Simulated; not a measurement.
# Mo2, PBE: a self-consistent calculation at fixed positions

Program: an electronic-structure code (development build), plane waves with its own PAW datasets. The cell is strained, with displaced atoms. It was generated, and needn't be a real material.

## Input

Lengths are in Å, energies in eV and positions fractional. Keys for the starting density, mixing and convergence are left out.

```yaml
crystal:
  lattice:
    - [-2.122493, 4.226707, 2.060228]
    - [2.122937, -0.022448, 2.105567]
    - [2.102952, 2.104814, -0.002462]
  atoms:
    - { symbol: Mo, position: [0.941854, 0.891744, 0.999345] }
    - { symbol: Mo, position: [0.442292, 0.493763, 0.058031] }
kpoints:
  mp_grid: { grid: [4, 7, 7], shift: [0.0, 0.5, 0.0] }
magnetization:
  spin_polarized: false
scf:
  occupations: { method: fermi_dirac }
  lower_state_search: "off"
hamiltonian:
  pseudopotentials: { kind: paw }
  xc: pbe
basis:
  ecutwfc: 420
```

## Result

- Free energy: -9910.7813 eV per cell, -4955.3907 eV per atom (its zero depends on the PAW datasets)
- Energy extrapolated to zero smearing: -9910.7362 eV per cell
- Valence electrons: 28
- k-points at the start of the run: 99
- Spin: not polarised

Electrons near each atom are the smooth valence density's integral over a sphere (radii in Å: Mo 1.40). The spheres may overlap, only waves up to 11 Å⁻¹ are summed, and the values aren't ionic charges.

| Atom | Electrons |
|---|---|
| Mo 1 | 12.47 |
| Mo 2 | 12.47 |

Long-wave Fourier components of the smooth valence density, as its integral over the cell times exp(-iG·r), in electrons:

| h k l | d, Å | Re | Im |
|---|---|---|---|
| 1 0 0 | 4.847 | -0.01 | 0.03 |
| 0 1 0 | 2.548 | -1.40 | 3.74 |
| 1 0 1 | 2.547 | -0.43 | 2.30 |
| 0 1 1 | 2.544 | -1.09 | 6.02 |
| 1 -1 0 | 2.459 | 11.4 | 0.05 |
| 0 0 1 | 2.428 | 11.4 | -2.08 |
| 1 1 1 | 2.424 | 8.79 | 5.31 |
| 2 0 0 | 2.424 | 8.75 | 7.79 |
| 2 0 1 | 2.115 | 7.93 | 4.84 |
| 1 -1 -1 | 2.113 | 8.17 | 1.52 |
| 1 1 0 | 2.095 | 6.62 | 5.85 |
| 2 -1 0 | 1.954 | 0.92 | -2.37 |
| 1 0 -1 | 1.923 | 0.74 | -1.22 |
| 2 1 1 | 1.921 | -3.00 | 2.35 |

This state isn't known to be the ground state.
